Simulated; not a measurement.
# Ti2Ge2Nd2, a composed functional: a self-consistent calculation at fixed positions

Program: an electronic-structure code (development build), plane waves with its own PAW datasets. The cell matches entry 1526896 of the Crystallography Open Database, at 1.047 times its volume per atom.

## Input

Lengths are in Å, energies in eV and positions fractional. Keys for the starting density, mixing and convergence are left out.

```yaml
crystal:
  lattice:
    - [4.17392161, 0.0, 0.0]
    - [0.0, 4.17392161, 0.0]
    - [0.0, 0.0, 7.95787098]
  atoms:
    - { symbol: Ti, position: [0.75, 0.25, 0.0] }
    - { symbol: Ti, position: [0.25, 0.75, 0.0] }
    - { symbol: Ge, position: [0.25, 0.25, 0.225] }
    - { symbol: Ge, position: [0.75, 0.75, 0.775] }
    - { symbol: Nd, position: [0.25, 0.25, 0.652] }
    - { symbol: Nd, position: [0.75, 0.75, 0.348] }
kpoints:
  mp_grid: { grid: [4, 4, 3], shift: [0.5, 0.5, 0.0] }
magnetization:
  spin_polarized: false
scf:
  occupations: { method: cold, width: 0.0245 }
  lower_state_search: "off"
hamiltonian:
  pseudopotentials: { kind: paw }
  xc: { exchange: { pbe: 0.11, rpw86: 0.89 }, correlation: pbe }
basis:
  ecutwfc: 420
```

## Result

- Free energy: -28450.4538 eV per cell, -4741.7423 eV per atom (its zero depends on the PAW datasets)
- Energy extrapolated to zero smearing: -28450.4516 eV per cell
- Valence electrons: 80
- k-points at the start of the run: 6
- Spin: not polarised

Electrons near each atom are the smooth valence density's integral over a sphere (radii in Å: Ti 1.40, Ge 1.40, Nd 1.40). The spheres may overlap, only waves up to 11 Å⁻¹ are summed, and the values aren't ionic charges.

| Atom | Electrons |
|---|---|
| Ti 1 | 10.83 |
| Ti 2 | 10.83 |
| Ge 3 | 13.12 |
| Ge 4 | 13.12 |
| Nd 5 | 11.53 |
| Nd 6 | 11.53 |

Long-wave Fourier components of the smooth valence density, as its integral over the cell times exp(-iG·r), in electrons:

| h k l | d, Å | Re | Im |
|---|---|---|---|
| 0 0 1 | 7.958 | 12.0 | 0.00 |
| 0 0 2 | 3.979 | -9.58 | 0.00 |
| 0 1 1 | 3.696 | -8.00 | 0.00 |
| 0 1 -1 | 3.696 | 8.00 | 0.00 |
| 1 0 1 | 3.696 | -8.00 | 0.00 |
| 1 0 -1 | 3.696 | 8.00 | 0.00 |
| 1 1 0 | 2.951 | -17.7 | 0.00 |
| 1 -1 0 | 2.951 | 17.7 | 0.00 |
| 0 1 2 | 2.880 | -17.4 | 0.00 |
| 0 1 -2 | 2.880 | 17.4 | 0.00 |
| 1 0 2 | 2.880 | -17.4 | 0.00 |
| 1 0 -2 | 2.880 | 17.4 | 0.00 |
| 1 1 1 | 2.767 | 17.4 | 0.00 |
| 1 1 -1 | 2.767 | 17.4 | 0.00 |

This state isn't known to be the ground state.
